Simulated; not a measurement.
# Os2S8P2, r2SCAN with spin-orbit coupling: a self-consistent calculation at fixed positions

Program: an electronic-structure code (development build), plane waves with its own PAW datasets. The cell is a known structure type with other elements put in, at an estimated volume. It was generated, and needn't be a real material.

## Input

Lengths are in Å, energies in eV and positions fractional. Keys for the starting density, mixing and convergence are left out.

```yaml
crystal:
  lattice:
    - [5.592509, 0.0, 0.0]
    - [0.0, 5.652322, 0.0]
    - [0.0, 0.0, 9.021784]
  atoms:
    - { symbol: Os, position: [0.5, 0.0, 0.5] }
    - { symbol: S, position: [0.2, 0.26, 0.125] }
    - { symbol: S, position: [0.8, 0.74, 0.125] }
    - { symbol: S, position: [0.2, 0.74, 0.875] }
    - { symbol: S, position: [0.8, 0.26, 0.875] }
    - { symbol: Os, position: [0.0, 0.0, 0.0] }
    - { symbol: S, position: [0.74, 0.8, 0.63] }
    - { symbol: S, position: [0.26, 0.2, 0.63] }
    - { symbol: S, position: [0.74, 0.2, 0.37] }
    - { symbol: S, position: [0.26, 0.8, 0.37] }
    - { symbol: P, position: [0.0, 0.5, 0.0] }
    - { symbol: P, position: [0.0, 0.0, 0.5] }
kpoints:
  mp_grid: { grid: [3, 3, 2], shift: [0.5, 0.5, 0.5] }
magnetization:
  noncollinear: true
  spin_orbit: true
scf:
  occupations: { method: cold, width: 0.0333 }
hamiltonian:
  pseudopotentials: { kind: paw_fr }
  xc: r2scan
basis:
  ecutwfc: 500
```

## Result

- Free energy: -31504.8844 eV per cell, -2625.4070 eV per atom (its zero depends on the PAW datasets)
- Energy extrapolated to zero smearing: -31504.8853 eV per cell
- Valence electrons: 90
- k-points at the start of the run: 4
- Spin: spinor wavefunctions, with every site's spin moment under 0.01 μB

Electrons near each atom are the smooth valence density's integral over a sphere (radii in Å: Os 1.40, S 1.32, P 1.39). The spheres may overlap, only waves up to 11 Å⁻¹ are summed, and the values aren't ionic charges.

| Atom | Electrons |
|---|---|
| Os 1 | 15.85 |
| S 2 | 5.63 |
| S 3 | 5.63 |
| S 4 | 5.63 |
| S 5 | 5.63 |
| Os 6 | 15.57 |
| S 7 | 5.61 |
| S 8 | 5.61 |
| S 9 | 5.61 |
| S 10 | 5.61 |
| P 11 | 5.45 |
| P 12 | 4.98 |

Long-wave Fourier components of the smooth valence density, as its integral over the cell times exp(-iG·r), in electrons:

| h k l | d, Å | Re | Im |
|---|---|---|---|
| 0 0 1 | 9.022 | 0.56 | 0.00 |
| 0 1 0 | 5.652 | 31.4 | 0.00 |
| 1 0 0 | 5.593 | 11.8 | 0.00 |
| 0 1 1 | 4.790 | -10.7 | 0.00 |
| 0 1 -1 | 4.790 | -10.7 | 0.00 |
| 1 0 1 | 4.753 | 29.5 | 0.00 |
| 1 0 -1 | 4.753 | 29.5 | 0.00 |
| 0 0 2 | 4.511 | 29.6 | 0.00 |
| 1 1 0 | 3.975 | -0.61 | 0.00 |
| 1 -1 0 | 3.975 | -0.61 | 0.00 |
| 1 1 1 | 3.638 | 16.9 | -0.27 |
| 1 1 -1 | 3.638 | 16.9 | 0.27 |
| 1 -1 1 | 3.638 | 16.9 | 0.27 |
| 1 -1 -1 | 3.638 | 16.9 | -0.27 |

A later search on this cell and these settings reached a lower state, so the state above isn't the ground state.
